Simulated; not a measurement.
# Mo, PBE: a self-consistent calculation at fixed positions

Program: an electronic-structure code (development build), plane waves with its own PAW datasets. The cell matches entry 9011606 of the Crystallography Open Database, at 1.045 times its volume per atom.

## Input

Lengths are in Å, energies in eV and positions fractional. Keys for the starting density, mixing and convergence are left out.

```yaml
crystal:
  lattice:
    - [-1.59103515, 1.59103515, 1.59103515]
    - [1.59103515, -1.59103515, 1.59103515]
    - [1.59103515, 1.59103515, -1.59103515]
  atoms:
    - { symbol: Mo, position: [0.0, 0.0, 0.0] }
kpoints:
  mp_grid: { grid: [8, 8, 8], shift: [0.5, 0.5, 0.5] }
magnetization:
  spin_polarized: false
scf:
  occupations: { method: fermi_dirac }
  lower_state_search: "off"
hamiltonian:
  pseudopotentials: { kind: paw }
  xc: pbe
basis:
  ecutwfc: 420
```

## Result

- Free energy: -4956.0260 eV per cell, -4956.0260 eV per atom (its zero depends on the PAW datasets)
- Energy extrapolated to zero smearing: -4956.0110 eV per cell
- Valence electrons: 14
- k-points at the start of the run: 26
- Spin: not polarised

Electrons near each atom are the smooth valence density's integral over a sphere (radii in Å: Mo 1.40). The spheres may overlap, only waves up to 11 Å⁻¹ are summed, and the values aren't ionic charges.

| Atom | Electrons |
|---|---|
| Mo 1 | 12.78 |

Long-wave Fourier components of the smooth valence density, as its integral over the cell times exp(-iG·r), in electrons:

| h k l | d, Å | Re | Im |
|---|---|---|---|
| 0 0 1 | 2.250 | 5.27 | 0.00 |
| 0 1 0 | 2.250 | 5.27 | 0.00 |
| 0 1 -1 | 2.250 | 5.27 | 0.00 |
| 1 0 0 | 2.250 | 5.27 | 0.00 |
| 1 0 -1 | 2.250 | 5.27 | 0.00 |
| 1 -1 0 | 2.250 | 5.27 | 0.00 |
| 1 1 -1 | 1.591 | 2.57 | 0.00 |
| 1 -1 1 | 1.591 | 2.57 | 0.00 |
| 1 -1 -1 | 1.591 | 2.57 | 0.00 |
| 0 1 1 | 1.299 | 1.35 | 0.00 |
| 0 1 -2 | 1.299 | 1.35 | 0.00 |
| 0 2 -1 | 1.299 | 1.35 | 0.00 |
| 1 0 1 | 1.299 | 1.35 | 0.00 |
| 1 0 -2 | 1.299 | 1.35 | 0.00 |

This state isn't known to be the ground state.
